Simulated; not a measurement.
# Ca2Sn2B4O12, a composed functional: a self-consistent calculation at fixed positions

Program: an electronic-structure code (development build), plane waves with its own PAW datasets. The cell is strained, with displaced atoms. It was generated, and needn't be a real material. It carries a charge of +1 e.

## Input

Lengths are in Å, energies in eV and positions fractional. Keys for the starting density, mixing and convergence are left out.

```yaml
crystal:
  lattice:
    - [4.949187, 2.826327, -5.207598]
    - [-2.568833, 4.356513, -0.024176]
    - [2.55687, 1.41446, 5.28285]
  atoms:
    - { symbol: Ca, position: [0.004284, 0.008386, 0.00055] }
    - { symbol: Ca, position: [0.518502, 0.481599, 0.509088] }
    - { symbol: Sn, position: [0.001179, 0.500681, 0.528907] }
    - { symbol: Sn, position: [0.526504, 0.017231, 0.002573] }
    - { symbol: B, position: [0.251971, 0.501782, 0.976335] }
    - { symbol: B, position: [0.75411, 0.014477, 0.481056] }
    - { symbol: B, position: [0.248726, 0.000173, 0.521907] }
    - { symbol: B, position: [0.732794, 0.529499, 0.012948] }
    - { symbol: O, position: [0.411864, 0.327259, 0.145604] }
    - { symbol: O, position: [0.877304, 0.800953, 0.616006] }
    - { symbol: O, position: [0.293032, 0.798161, 0.002761] }
    - { symbol: O, position: [0.788311, 0.298316, 0.520959] }
    - { symbol: O, position: [0.099737, 0.367359, 0.849936] }
    - { symbol: O, position: [0.615802, 0.885977, 0.341196] }
    - { symbol: O, position: [0.110661, 0.130555, 0.400545] }
    - { symbol: O, position: [0.582888, 0.676452, 0.866979] }
    - { symbol: O, position: [0.224151, 0.728954, 0.511142] }
    - { symbol: O, position: [0.71174, 0.222424, 0.014721] }
    - { symbol: O, position: [0.396779, 0.133205, 0.685153] }
    - { symbol: O, position: [0.885481, 0.644238, 0.162562] }
kpoints:
  mp_grid: { grid: [3, 4, 3], shift: [0.5, 0.0, 0.5] }
magnetization:
  spin_polarized: false
scf:
  occupations: { method: fermi_dirac }
  lower_state_search: "off"
hamiltonian:
  pseudopotentials: { kind: paw }
  xc: { exchange: rpw86, correlation: pbe }
total_charge: 1
basis:
  ecutwfc: 420
```

## Result

- Free energy: -23350.3355 eV per cell, -1167.5168 eV per atom (its zero depends on the PAW datasets)
- Energy extrapolated to zero smearing: -23350.2070 eV per cell
- Valence electrons: 131
- k-points at the start of the run: 19
- Spin: not polarised

Electrons near each atom are the smooth valence density's integral over a sphere (radii in Å: Ca 1.40, Sn 1.40, B 1.15, O 0.95). The spheres may overlap, only waves up to 11 Å⁻¹ are summed, and the values aren't ionic charges.

| Atom | Electrons |
|---|---|
| Ca 1 | 8.45 |
| Ca 2 | 8.53 |
| Sn 3 | 12.67 |
| Sn 4 | 13.19 |
| B 5 | 3.76 |
| B 6 | 4.44 |
| B 7 | 5.08 |
| B 8 | 4.05 |
| O 9 | 5.66 |
| O 10 | 5.79 |
| O 11 | 5.71 |
| O 12 | 5.88 |
| O 13 | 5.87 |
| O 14 | 5.86 |
| O 15 | 5.85 |
| O 16 | 5.81 |
| O 17 | 5.82 |
| O 18 | 5.93 |
| O 19 | 5.80 |
| O 20 | 5.77 |

Long-wave Fourier components of the smooth valence density, as the integral over the cell of the density times exp(-iG·r), in electrons:

| h k l | d, Å | Re | Im |
|---|---|---|---|
| 1 0 0 | 7.507 | -1.89 | 3.59 |
| 0 0 1 | 5.870 | -0.37 | 3.37 |
| 1 0 -1 | 5.257 | -19.3 | -1.52 |
| 0 1 0 | 5.056 | 1.47 | -1.10 |
| 1 -1 0 | 4.216 | -9.23 | -3.45 |
| 1 0 1 | 4.176 | -10.4 | 2.04 |
| 1 1 0 | 4.172 | -10.0 | 0.72 |
| 0 1 -1 | 3.869 | 16.2 | 2.38 |
| 0 1 1 | 3.794 | 16.7 | -4.89 |
| 2 0 0 | 3.754 | 17.2 | -4.00 |
| 1 1 -1 | 3.662 | -3.15 | 4.61 |
| 1 -1 -1 | 3.627 | 0.38 | 5.74 |
| 2 0 -1 | 3.562 | 3.22 | -4.21 |
| 1 -1 1 | 3.252 | -2.59 | 0.82 |

This state isn't known to be the ground state.
